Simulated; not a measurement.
# F6CdSn, PBEsol: a self-consistent calculation at fixed positions

Program: an electronic-structure code (development build), plane waves with its own PAW datasets. The cell is strained, with displaced atoms. It was generated, and needn't be a real material.

## Input

Lengths are in Å, energies in eV and positions fractional. Keys for the starting density, mixing and convergence are left out.

```yaml
crystal:
  lattice:
    - [5.273527, 0.047331, -0.035119]
    - [-2.595773, 4.485164, -0.142016]
    - [-0.058871, -3.171387, 4.704677]
  atoms:
    - { symbol: F, position: [0.419808, 0.211206, 0.252183] }
    - { symbol: F, position: [0.024003, 0.460018, 0.247432] }
    - { symbol: F, position: [0.816628, 0.897402, 0.261571] }
    - { symbol: F, position: [0.586533, 0.763986, 0.720534] }
    - { symbol: F, position: [0.001311, 0.633871, 0.788029] }
    - { symbol: F, position: [0.180753, 0.204293, 0.780725] }
    - { symbol: Cd, position: [0.482045, 0.976315, 0.477136] }
    - { symbol: Sn, position: [0.02189, 0.042693, 0.000672] }
kpoints:
  mp_grid: { grid: [4, 5, 4], shift: [0.0, 0.5, 0.5] }
magnetization:
  spin_polarized: false
scf:
  occupations: { method: fermi_dirac }
  lower_state_search: "off"
hamiltonian:
  pseudopotentials: { kind: paw }
  xc: pbesol
basis:
  ecutwfc: 420
```

## Result

- Free energy: -18936.9354 eV per cell, -2367.1169 eV per atom (its zero depends on the PAW datasets)
- Energy extrapolated to zero smearing: -18936.9354 eV per cell
- Valence electrons: 76
- k-points at the start of the run: 40
- Spin: not polarised

Electrons near each atom are the smooth valence density's integral over a sphere (radii in Å: F 0.96, Cd 1.40, Sn 1.40). The spheres may overlap, only waves up to 11 Å⁻¹ are summed, and the values aren't ionic charges.

| Atom | Electrons |
|---|---|
| F 1 | 6.71 |
| F 2 | 6.75 |
| F 3 | 6.69 |
| F 4 | 6.69 |
| F 5 | 6.80 |
| F 6 | 6.76 |
| Cd 7 | 18.44 |
| Sn 8 | 13.55 |

Long-wave Fourier components of the smooth valence density, as its integral over the cell times exp(-iG·r), in electrons:

| h k l | d, Å | Re | Im |
|---|---|---|---|
| 0 0 1 | 4.589 | -4.66 | -2.77 |
| 0 1 -1 | 4.370 | 1.25 | -1.87 |
| 1 0 0 | 4.289 | 0.91 | -3.88 |
| 1 -1 0 | 4.259 | 0.15 | 3.26 |
| 1 0 -1 | 3.901 | 23.6 | -3.97 |
| 1 -1 1 | 3.820 | 21.2 | 4.10 |
| 0 1 0 | 3.649 | 22.3 | 0.82 |
| 0 1 -2 | 2.833 | 19.5 | -3.77 |
| 1 -1 -1 | 2.705 | 21.0 | -5.74 |
| 1 0 1 | 2.692 | 25.2 | 0.54 |
| 2 -1 0 | 2.636 | 6.30 | 1.58 |
| 1 1 -1 | 2.627 | 6.17 | -0.47 |
| 1 -2 1 | 2.588 | 5.82 | -4.44 |
| 1 0 -2 | 2.411 | -11.4 | -2.86 |

This state isn't known to be the ground state.
